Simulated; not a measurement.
# Cs2NaVCl6, PBE: a self-consistent calculation at fixed positions

Program: an electronic-structure code (development build), plane waves with its own PAW datasets. The cell matches entry 4514492 of the Crystallography Open Database, at 1.010 times its volume per atom.

## Input

Lengths are in Å, energies in eV and positions fractional. Keys for the starting density, mixing and convergence are left out.

```yaml
crystal:
  lattice:
    - [0.0, 5.192628, 5.192628]
    - [5.192628, 0.0, 5.192628]
    - [5.192628, 5.192628, 0.0]
  atoms:
    - { symbol: Cs, position: [0.25, 0.25, 0.25] }
    - { symbol: Cs, position: [0.75, 0.75, 0.75] }
    - { symbol: Na, position: [0.5, 0.5, 0.5] }
    - { symbol: V, position: [0.0, 0.0, 0.0] }
    - { symbol: Cl, position: [0.23135, 0.76865, 0.76865] }
    - { symbol: Cl, position: [0.76865, 0.23135, 0.76865] }
    - { symbol: Cl, position: [0.76865, 0.23135, 0.23135] }
    - { symbol: Cl, position: [0.23135, 0.76865, 0.23135] }
    - { symbol: Cl, position: [0.76865, 0.76865, 0.23135] }
    - { symbol: Cl, position: [0.23135, 0.23135, 0.76865] }
kpoints:
  mp_grid: { grid: [3, 3, 3], shift: [0.0, 0.0, 0.0] }
magnetization:
  spin_polarized: false
scf:
  occupations: { method: fermi_dirac }
  lower_state_search: "off"
hamiltonian:
  pseudopotentials: { kind: paw }
  xc: pbe
basis:
  ecutwfc: 420
```

## Result

- Free energy: -22233.7632 eV per cell, -2223.3763 eV per atom (its zero depends on the PAW datasets)
- Energy extrapolated to zero smearing: -22233.5821 eV per cell
- Valence electrons: 82
- k-points at the start of the run: 4
- Spin: not polarised

Electrons near each atom are the smooth valence density's integral over a sphere (radii in Å: Cs 1.40, Na 1.40, V 1.40, Cl 1.28). The spheres may overlap, only waves up to 11 Å⁻¹ are summed, and the values aren't ionic charges.

| Atom | Electrons |
|---|---|
| Cs 1 | 6.69 |
| Cs 2 | 6.69 |
| Na 3 | 8.24 |
| V 4 | 12.07 |
| Cl 5 | 6.24 |
| Cl 6 | 6.24 |
| Cl 7 | 6.24 |
| Cl 8 | 6.24 |
| Cl 9 | 6.24 |
| Cl 10 | 6.24 |

Long-wave Fourier components of the smooth valence density, as its integral over the cell times exp(-iG·r), in electrons:

| h k l | d, Å | Re | Im |
|---|---|---|---|
| 0 1 0 | 5.996 | 7.41 | 0.00 |
| 1 0 0 | 5.996 | 7.41 | 0.00 |
| 1 1 1 | 5.996 | 7.41 | 0.00 |
| 0 0 1 | 5.996 | 7.41 | 0.00 |
| 0 1 1 | 5.193 | 18.2 | 0.00 |
| 1 0 1 | 5.193 | 18.2 | 0.00 |
| 1 1 0 | 5.193 | 18.2 | 0.00 |
| 0 1 -1 | 3.672 | 16.3 | 0.00 |
| 1 0 -1 | 3.672 | 16.3 | 0.00 |
| 1 1 2 | 3.672 | 16.3 | 0.00 |
| 1 2 1 | 3.672 | 16.3 | 0.00 |
| 1 -1 0 | 3.672 | 16.3 | 0.00 |
| 2 1 1 | 3.672 | 16.3 | 0.00 |
| 0 1 2 | 3.131 | 0.88 | 0.00 |

This state isn't known to be the ground state.
